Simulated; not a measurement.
# P2Sr2Ag2, a composed functional: a self-consistent calculation at fixed positions

Program: an electronic-structure code (development build), plane waves with its own PAW datasets. The cell is strained, with displaced atoms. It was generated, and needn't be a real material.

## Input

Lengths are in Å, energies in eV and positions fractional. Keys for the starting density, mixing and convergence are left out.

```yaml
crystal:
  lattice:
    - [4.246791, -0.019476, -0.068772]
    - [-2.140262, 3.79288, 0.039972]
    - [-0.128373, 0.012039, 8.222599]
  atoms:
    - { symbol: P, position: [0.322612, 0.679325, 0.266869] }
    - { symbol: P, position: [0.716394, 0.373416, 0.757727] }
    - { symbol: Sr, position: [0.039444, 0.985, 0.000255] }
    - { symbol: Sr, position: [0.064238, 0.057331, 0.520195] }
    - { symbol: Ag, position: [0.280532, 0.645068, 0.747091] }
    - { symbol: Ag, position: [0.668473, 0.327686, 0.277611] }
kpoints:
  mp_grid: { grid: [5, 5, 3], shift: [0.0, 0.0, 0.5] }
magnetization:
  spin_polarized: false
scf:
  occupations: { method: fermi_dirac }
  lower_state_search: "off"
hamiltonian:
  pseudopotentials: { kind: paw }
  xc: { exchange: r2scan, correlation: pbesol }
basis:
  ecutwfc: 500
```

## Result

- Free energy: -23876.1721 eV per cell, -3979.3620 eV per atom (its zero depends on the PAW datasets)
- Energy extrapolated to zero smearing: -23876.1668 eV per cell
- Valence electrons: 68
- k-points at the start of the run: 38
- Spin: not polarised

Electrons near each atom are the smooth valence density's integral over a sphere (radii in Å: P 1.39, Sr 1.40, Ag 1.40). The spheres may overlap, only waves up to 11 Å⁻¹ are summed, and the values aren't ionic charges.

| Atom | Electrons |
|---|---|
| P 1 | 4.69 |
| P 2 | 5.04 |
| Sr 3 | 8.05 |
| Sr 4 | 8.11 |
| Ag 5 | 18.50 |
| Ag 6 | 18.30 |

Long-wave Fourier components of the smooth valence density, as the integral over the cell of the density times exp(-iG·r), in electrons:

| h k l | d, Å | Re | Im |
|---|---|---|---|
| 0 0 1 | 8.219 | -3.62 | 1.33 |
| 0 0 2 | 4.110 | -23.0 | 3.94 |
| 0 1 0 | 3.783 | -7.59 | -2.38 |
| 1 -1 0 | 3.716 | -9.31 | -3.68 |
| 1 0 0 | 3.688 | -0.69 | -5.02 |
| 0 1 1 | 3.440 | -17.1 | 1.87 |
| 0 1 -1 | 3.433 | 20.4 | 6.09 |
| 1 -1 -1 | 3.424 | 19.1 | 0.87 |
| 1 0 -1 | 3.398 | -19.4 | -5.89 |
| 1 -1 1 | 3.350 | -16.5 | -0.95 |
| 1 0 1 | 3.332 | 22.5 | 4.40 |
| 1 -1 -2 | 2.797 | 20.3 | 2.30 |
| 0 1 2 | 2.787 | 25.7 | -3.67 |
| 1 0 -2 | 2.781 | 20.8 | 2.19 |

This state isn't known to be the ground state.
